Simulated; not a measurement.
# SrCrHGa, HSE06: a self-consistent calculation at fixed positions

Program: an electronic-structure code (development build), plane waves with its own PAW datasets. The cell is a known structure type with other elements put in, at an estimated volume. It was generated, and needn't be a real material.

## Input

Lengths are in Å, energies in eV and positions fractional. Keys for the starting density, mixing and convergence are left out.

```yaml
crystal:
  lattice:
    - [4.23351374, 0.0, 0.0]
    - [-2.11675737, 3.66633554, 0.0]
    - [0.0, 0.0, 4.90241062]
  atoms:
    - { symbol: Sr, position: [0.0, 0.0, 0.0] }
    - { symbol: Cr, position: [0.3333, 0.6667, 0.4521], spin: 3.0 }
    - { symbol: H, position: [0.6667, 0.3333, 0.9366] }
    - { symbol: Ga, position: [0.6667, 0.3333, 0.6006] }
kpoints:
  mp_grid: { grid: [3, 3, 2], shift: [0, 0, 0] }
magnetization:
  spin_polarized: true
scf:
  occupations: { method: fermi_dirac, width: 0.0822 }
hamiltonian:
  pseudopotentials: { kind: paw }
  xc: hse06
basis:
  ecutwfc: 420
```

## Result

The hybrid ran on the mesh above. Its free energy and density were then corrected to a 5×5×4 mesh, by adding the change that a PBE run showed between the two meshes.

- Free energy: -10722.5390 eV per cell, -2680.6347 eV per atom (its zero depends on the PAW datasets)
- Valence electrons: 38
- k-points at the start of the run: 8
- Spin: collinear
- Total spin moment of the cell: about 4.9 μB

Electrons near each atom are the smooth valence density's integral over a sphere (radii in Å: Sr 1.40, Cr 1.40, H 0.66, Ga 1.40). The spheres may overlap, only waves up to 11 Å⁻¹ are summed, and the values aren't ionic charges. The spin moments are the program's own, from other spheres that don't overlap.

| Atom | Electrons | Spin moment, μB |
|---|---|---|
| Sr 1 | 8.09 | 0.09 |
| Cr 2 | 13.17 | 3.95 |
| H 3 | 0.69 | 0.03 |
| Ga 4 | 12.31 | 0.02 |

Long-wave Fourier components of the smooth valence density, as its integral over the cell times exp(-iG·r), in electrons:

| h k l | d, Å | Re | Im |
|---|---|---|---|
| 0 0 1 | 4.902 | -12.5 | 3.45 |
| 0 1 0 | 3.666 | -4.99 | -0.28 |
| 1 0 0 | 3.666 | -4.99 | 0.28 |
| 1 -1 0 | 3.666 | -5.00 | -0.28 |
| 0 1 1 | 2.936 | 19.4 | -3.37 |
| 0 1 -1 | 2.936 | 5.03 | -0.58 |
| 1 0 1 | 2.936 | 5.03 | 0.58 |
| 1 0 -1 | 2.936 | 19.4 | 3.37 |
| 1 -1 1 | 2.936 | 19.4 | -3.38 |
| 1 -1 -1 | 2.936 | 5.05 | -0.58 |
| 0 0 2 | 2.451 | 13.1 | -2.64 |
| 1 1 0 | 2.117 | 17.5 | 0.00 |
| 1 -2 0 | 2.117 | 17.5 | 0.00 |
| 2 -1 0 | 2.117 | 17.5 | 0.00 |

This state isn't known to be the ground state.
